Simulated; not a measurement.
# Bi4Zn4, PBE: a self-consistent calculation at fixed positions

Program: an electronic-structure code (development build), plane waves with its own PAW datasets. The cell is strained, with displaced atoms. It was generated, and needn't be a real material.

## Input

Lengths are in Å, energies in eV and positions fractional. Keys for the starting density, mixing and convergence are left out.

```yaml
crystal:
  lattice:
    - [6.84105, 4.239398, 0.058398]
    - [-2.210258, 4.117995, -0.00209]
    - [2.364152, 4.202956, 7.356309]
  atoms:
    - { symbol: Bi, position: [0.47615, 0.795894, 0.37313] }
    - { symbol: Bi, position: [0.971297, 0.279607, 0.425604] }
    - { symbol: Bi, position: [0.397932, 0.077064, 0.890183] }
    - { symbol: Bi, position: [0.891265, 0.575333, 0.893743] }
    - { symbol: Zn, position: [0.192421, 0.474662, 0.996778] }
    - { symbol: Zn, position: [0.656748, 0.052882, 0.995982] }
    - { symbol: Zn, position: [0.050196, 0.728556, 0.522061] }
    - { symbol: Zn, position: [0.580923, 0.292593, 0.471611] }
kpoints:
  mp_grid: { grid: [3, 4, 3], shift: [0.0, 0.5, 0.0] }
magnetization:
  spin_polarized: false
scf:
  occupations: { method: fermi_dirac }
  lower_state_search: "off"
hamiltonian:
  pseudopotentials: { kind: paw }
  xc: pbe
basis:
  ecutwfc: 420
```

## Result

- Free energy: -62859.5931 eV per cell, -7857.4491 eV per atom (its zero depends on the PAW datasets)
- Energy extrapolated to zero smearing: -62859.4831 eV per cell
- Valence electrons: 108
- k-points at the start of the run: 18
- Spin: not polarised

Electrons near each atom are the smooth valence density's integral over a sphere (radii in Å: Bi 1.40, Zn 1.40). The spheres may overlap, only waves up to 11 Å⁻¹ are summed, and the values aren't ionic charges.

| Atom | Electrons |
|---|---|
| Bi 1 | 12.85 |
| Bi 2 | 12.83 |
| Bi 3 | 12.89 |
| Bi 4 | 12.78 |
| Zn 5 | 11.11 |
| Zn 6 | 11.15 |
| Zn 7 | 11.20 |
| Zn 8 | 11.11 |

Long-wave Fourier components of the smooth valence density, as its integral over the cell times exp(-iG·r), in electrons:

| h k l | d, Å | Re | Im |
|---|---|---|---|
| 0 0 1 | 7.328 | -0.18 | 1.26 |
| 1 0 1 | 7.088 | -4.75 | 2.86 |
| 1 0 0 | 7.000 | -1.77 | 1.65 |
| 0 1 0 | 4.447 | -3.34 | -4.89 |
| 0 1 1 | 4.443 | 2.82 | -3.81 |
| 1 0 2 | 4.201 | 2.93 | -6.04 |
| 1 1 1 | 4.147 | -40.7 | 2.14 |
| 1 0 -1 | 4.147 | -5.70 | -8.04 |
| 2 0 1 | 4.016 | -43.9 | 0.30 |
| 1 -1 0 | 3.929 | -32.0 | -2.52 |
| 0 0 2 | 3.664 | 45.6 | 37.2 |
| 1 1 2 | 3.619 | 16.4 | 7.79 |
| 1 1 0 | 3.600 | -18.5 | 10.4 |
| 2 0 2 | 3.544 | -13.9 | -1.87 |

This state isn't known to be the ground state.
